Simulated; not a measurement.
# GaAs, a composed functional: a self-consistent calculation at fixed positions

Program: an electronic-structure code (development build), plane waves with its own PAW datasets. The cell is strained, with displaced atoms. It was generated, and needn't be a real material.

## Input

Lengths are in Å, energies in eV and positions fractional. Keys for the starting density, mixing and convergence are left out.

```yaml
crystal:
  lattice:
    - [-0.025912, 2.915368, 2.825671]
    - [2.742156, -0.029332, 2.829091]
    - [2.667894, 2.844526, 0.044929]
  atoms:
    - { symbol: Ga, position: [0.984444, 0.045599, 0.981536] }
    - { symbol: As, position: [0.297572, 0.255084, 0.20089] }
kpoints:
  mp_grid: { grid: [3, 3, 3], shift: [0, 0, 0] }
magnetization:
  spin_polarized: false
scf:
  occupations: { method: cold, width: 0.2326 }
hamiltonian:
  pseudopotentials: { kind: paw }
  xc: { exchange: pbe, correlation: pbe, exx: { coeff: 0.376 } }
basis:
  ecutwfc: 420
```

## Result

The hybrid ran on the mesh above. Its free energy and density were then corrected to a 6×6×6 mesh, by adding the change that a PBE run showed between the two meshes.

- Free energy: -8642.3519 eV per cell, -4321.1759 eV per atom (its zero depends on the PAW datasets)
- Valence electrons: 28
- k-points at the start of the run: 14
- Spin: not polarised

Electrons near each atom are the smooth valence density's integral over a sphere (radii in Å: Ga 1.40, As 1.40). The spheres may overlap, only waves up to 11 Å⁻¹ are summed, and the values aren't ionic charges.

| Atom | Electrons |
|---|---|
| Ga 1 | 12.18 |
| As 2 | 14.33 |

Long-wave Fourier components of the smooth valence density, as its integral over the cell times exp(-iG·r), in electrons:

| h k l | d, Å | Re | Im |
|---|---|---|---|
| 0 1 0 | 3.279 | 8.75 | -13.3 |
| 1 0 0 | 3.270 | 6.29 | -9.34 |
| 1 1 1 | 3.232 | 9.64 | 9.93 |
| 0 0 1 | 3.163 | 12.4 | -8.86 |
| 1 0 1 | 2.893 | -1.17 | 1.80 |
| 1 1 0 | 2.804 | -0.53 | 1.47 |
| 0 1 1 | 2.716 | -0.58 | -4.00 |
| 2 1 1 | 2.029 | 13.8 | -2.08 |
| 1 -1 0 | 2.017 | 13.4 | 0.76 |
| 0 1 -1 | 1.999 | 13.1 | -5.11 |
| 1 2 1 | 1.969 | 13.5 | -2.82 |
| 1 1 2 | 1.946 | 13.4 | 2.24 |
| 1 0 -1 | 1.934 | 12.4 | -4.01 |
| 2 0 1 | 1.751 | 7.62 | 7.78 |

This state isn't known to be the ground state.
